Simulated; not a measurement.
# ErO4Sb2Cl, PBE: a self-consistent calculation at fixed positions

Program: an electronic-structure code (development build), plane waves with its own PAW datasets. The cell is a known structure type with other elements put in, at an estimated volume. It was generated, and needn't be a real material. It carries a charge of -1 e.

## Input

Lengths are in Å, energies in eV and positions fractional. Keys for the starting density, mixing and convergence are left out.

```yaml
crystal:
  lattice:
    - [3.75185791, 0.0, 0.0]
    - [0.0, 3.75185791, 0.0]
    - [0.0, 0.0, 8.67030499]
  atoms:
    - { symbol: Er, position: [0.0, 0.0, 0.0] }
    - { symbol: O, position: [0.5, 0.0, 0.848] }
    - { symbol: O, position: [0.0, 0.5, 0.848] }
    - { symbol: O, position: [0.5, 0.0, 0.152] }
    - { symbol: O, position: [0.0, 0.5, 0.152] }
    - { symbol: Sb, position: [0.5, 0.5, 0.7196] }
    - { symbol: Sb, position: [0.5, 0.5, 0.2804] }
    - { symbol: Cl, position: [0.0, 0.0, 0.5] }
kpoints:
  mp_grid: { grid: [5, 5, 2], shift: [0.0, 0.0, 0.5] }
magnetization:
  spin_polarized: true
scf:
  occupations: { method: fermi_dirac }
hamiltonian:
  pseudopotentials: { kind: paw }
  xc: pbe
total_charge: -1
basis:
  ecutwfc: 420
```

## Result

- Free energy: -28398.3882 eV per cell, -3549.7985 eV per atom (its zero depends on the PAW datasets)
- Energy extrapolated to zero smearing: -28398.3129 eV per cell
- Valence electrons: 84
- k-points at the start of the run: 25 (the crystal's symmetry wasn't imposed)
- Spin: collinear
- Total spin moment of the cell: about 2.6 μB

Electrons near each atom are the smooth valence density's integral over a sphere (radii in Å: Er 1.40, O 0.95, Sb 1.40, Cl 1.28). The spheres may overlap, only waves up to 11 Å⁻¹ are summed, and the values aren't ionic charges. The spin moments are the program's own, from other spheres that don't overlap.

| Atom | Electrons | Spin moment, μB |
|---|---|---|
| Er 1 | 20.33 | 2.57 |
| O 2 | 5.75 | 0.01 |
| O 3 | 5.75 | 0.01 |
| O 4 | 5.75 | 0.01 |
| O 5 | 5.75 | 0.01 |
| Sb 6 | 13.13 | 0.00 |
| Sb 7 | 13.13 | 0.00 |
| Cl 8 | 6.25 | 0.00 |

Long-wave Fourier components of the smooth valence density, as the integral over the cell of the density times exp(-iG·r), in electrons:

| h k l | d, Å | Re | Im |
|---|---|---|---|
| 0 0 1 | 8.670 | 22.4 | 0.00 |
| 0 0 2 | 4.335 | -4.96 | 0.00 |
| 0 1 0 | 3.752 | 0.48 | 0.00 |
| 1 0 0 | 3.752 | 0.48 | 0.00 |
| 0 1 1 | 3.443 | 15.5 | 0.00 |
| 0 1 -1 | 3.443 | 15.5 | 0.00 |
| 1 0 1 | 3.443 | 15.5 | 0.00 |
| 1 0 -1 | 3.443 | 15.5 | 0.00 |
| 0 0 3 | 2.890 | 3.10 | 0.00 |
| 0 1 2 | 2.837 | 32.8 | 0.00 |
| 0 1 -2 | 2.837 | 32.8 | 0.00 |
| 1 0 2 | 2.837 | 32.8 | 0.00 |
| 1 0 -2 | 2.837 | 32.8 | 0.00 |
| 1 1 0 | 2.653 | 15.6 | 0.00 |

This state isn't known to be the ground state. An open f shell has many self-consistent states, and a run often ends in a higher one.
